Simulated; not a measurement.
# FeO3Ba, PBEsol +U: a self-consistent calculation at fixed positions

Program: an electronic-structure code (development build), plane waves with its own PAW datasets. The cell is a known structure type with other elements put in, at an estimated volume. It was generated, and needn't be a real material.

## Input

Lengths are in Å, energies in eV and positions fractional. Keys for the starting density, mixing and convergence are left out.

```yaml
crystal:
  lattice:
    - [3.86616289, 0.0, 0.0]
    - [0.0, 3.86616289, 0.0]
    - [0.0, 0.0, 3.86616289]
  atoms:
    - { symbol: Fe, position: [0.0, 0.0, 0.0], spin: 4.0 }
    - { symbol: O, position: [0.5, 0.0, 0.0] }
    - { symbol: O, position: [0.0, 0.5, 0.0] }
    - { symbol: O, position: [0.0, 0.0, 0.5] }
    - { symbol: Ba, position: [0.5, 0.5, 0.5] }
kpoints:
  mp_grid: { grid: [5, 5, 5], shift: [0.0, 0.0, 0.0] }
magnetization:
  spin_polarized: true
scf:
  occupations: { method: fermi_dirac, width: 0.0825 }
hamiltonian:
  pseudopotentials: { kind: paw }
  xc: pbesol
  hubbard:
    sites: [{ species: Fe, l: d, u_eff: 2.9 }]
    projectors: all-electron-ortho-atomic
basis:
  ecutwfc: 420
```

## Result

- Free energy: -11994.4067 eV per cell, -2398.8813 eV per atom (its zero depends on the PAW datasets)
- Energy extrapolated to zero smearing: -11994.3918 eV per cell
- Valence electrons: 44
- k-points at the start of the run: 10
- Spin: collinear
- Total spin moment of the cell: about 4.0 μB

Electrons near each atom are the smooth valence density's integral over a sphere (radii in Å: Fe 1.40, O 0.95, Ba 1.40). The spheres may overlap, only waves up to 11 Å⁻¹ are summed, and the values aren't ionic charges. The spin moments are the program's own, from other spheres that don't overlap.

| Atom | Electrons | Spin moment, μB |
|---|---|---|
| Fe 1 | 16.52 | 3.26 |
| O 2 | 5.67 | 0.11 |
| O 3 | 5.67 | 0.11 |
| O 4 | 5.67 | 0.11 |
| Ba 5 | 7.49 | 0.01 |

Eigenvalues of the Hubbard occupation matrices (spin up; spin down):

- Fe 1 3d: 0.85 0.85 1.00 1.00 1.00; 0.22 0.22 0.22 0.30 0.30

Long-wave Fourier components of the smooth valence density, as its integral over the cell times exp(-iG·r), in electrons:

| h k l | d, Å | Re | Im |
|---|---|---|---|
| 0 0 1 | 3.866 | 12.5 | 0.00 |
| 0 1 0 | 3.866 | 12.5 | 0.00 |
| 1 0 0 | 3.866 | 12.5 | 0.00 |
| 0 1 1 | 2.734 | 9.19 | 0.00 |
| 0 1 -1 | 2.734 | 9.19 | 0.00 |
| 1 0 1 | 2.734 | 9.19 | 0.00 |
| 1 0 -1 | 2.734 | 9.19 | 0.00 |
| 1 1 0 | 2.734 | 9.19 | 0.00 |
| 1 -1 0 | 2.734 | 9.19 | 0.00 |
| 1 1 1 | 2.232 | -2.80 | 0.00 |
| 1 1 -1 | 2.232 | -2.80 | 0.00 |
| 1 -1 1 | 2.232 | -2.80 | 0.00 |
| 1 -1 -1 | 2.232 | -2.80 | 0.00 |
| 0 0 2 | 1.933 | 17.3 | 0.00 |

This state isn't known to be the ground state.
